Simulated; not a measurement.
# Mn2S4N4C4, a composed functional: a self-consistent calculation at fixed positions

Program: an electronic-structure code (development build), plane waves with its own PAW datasets. The cell is a known structure type with other elements put in, at an estimated volume. It was generated, and needn't be a real material.

## Input

Lengths are in Å, energies in eV and positions fractional. Keys for the starting density, mixing and convergence are left out.

```yaml
crystal:
  lattice:
    - [4.661583, 0.0, 0.0]
    - [-0.304715, 5.40796, 0.0]
    - [-1.239067, -1.823914, 9.477129]
  atoms:
    - { symbol: Mn, position: [0.67838, 0.18264, 0.24364] }
    - { symbol: Mn, position: [0.32162, 0.81736, 0.75636] }
    - { symbol: S, position: [0.23741, 0.86145, 0.09592] }
    - { symbol: S, position: [0.76259, 0.13855, 0.90408] }
    - { symbol: S, position: [0.1209, 0.2832, 0.62518] }
    - { symbol: S, position: [0.8791, 0.7168, 0.37482] }
    - { symbol: "N", position: [0.3627, 0.4093, 0.15043] }
    - { symbol: "N", position: [0.6373, 0.5907, 0.84957] }
    - { symbol: "N", position: [0.4208, 0.2229, 0.40715] }
    - { symbol: "N", position: [0.5792, 0.7771, 0.59285] }
    - { symbol: C, position: [0.3161, 0.598, 0.12839] }
    - { symbol: C, position: [0.6839, 0.402, 0.87161] }
    - { symbol: C, position: [0.3003, 0.2494, 0.49937] }
    - { symbol: C, position: [0.6997, 0.7506, 0.50063] }
kpoints:
  mp_grid: { grid: [4, 4, 2], shift: [0.0, 0.5, 0.0] }
magnetization:
  spin_polarized: false
scf:
  occupations: { method: fermi_dirac, width: 0.0367 }
  lower_state_search: "off"
hamiltonian:
  pseudopotentials: { kind: paw }
  xc: { exchange: { slater: 0.52, pbe: 0.48 }, correlation: pbesol }
basis:
  ecutwfc: 420
```

## Result

- Free energy: -13707.1410 eV per cell, -979.0815 eV per atom (its zero depends on the PAW datasets)
- Energy extrapolated to zero smearing: -13707.0954 eV per cell
- Valence electrons: 90
- k-points at the start of the run: 16
- Spin: not polarised

Electrons near each atom are the smooth valence density's integral over a sphere (radii in Å: Mn 1.40, S 1.32, N 1.02, C 1.06). The spheres may overlap, only waves up to 11 Å⁻¹ are summed, and the values aren't ionic charges.

| Atom | Electrons |
|---|---|
| Mn 1 | 13.93 |
| Mn 2 | 13.93 |
| S 3 | 5.70 |
| S 4 | 5.70 |
| S 5 | 5.72 |
| S 6 | 5.72 |
| N 7 | 5.44 |
| N 8 | 5.44 |
| N 9 | 5.44 |
| N 10 | 5.44 |
| C 11 | 5.21 |
| C 12 | 5.21 |
| C 13 | 5.23 |
| C 14 | 5.23 |

Long-wave Fourier components of the smooth valence density, as the integral over the cell of the density times exp(-iG·r), in electrons:

| h k l | d, Å | Re | Im |
|---|---|---|---|
| 0 0 1 | 9.477 | -2.33 | 0.00 |
| 0 1 0 | 5.311 | 3.42 | 0.00 |
| 0 1 -1 | 5.058 | 16.5 | 0.00 |
| 0 0 2 | 4.739 | -15.4 | 0.00 |
| 1 0 0 | 4.608 | -21.8 | 0.00 |
| 1 0 -1 | 4.393 | -11.1 | 0.00 |
| 0 1 1 | 4.299 | -21.7 | 0.00 |
| 1 0 1 | 3.933 | 9.08 | 0.00 |
| 0 1 -2 | 3.923 | -7.85 | 0.00 |
| 1 -1 0 | 3.629 | -10.3 | 0.00 |
| 1 0 -2 | 3.562 | 23.5 | 0.00 |
| 1 -1 1 | 3.411 | -15.8 | 0.00 |
| 1 1 -1 | 3.402 | -7.97 | 0.00 |
| 1 -1 -1 | 3.368 | -4.39 | 0.00 |

This state isn't known to be the ground state. Spin polarisation was switched off, and a magnetic state may lie much lower.
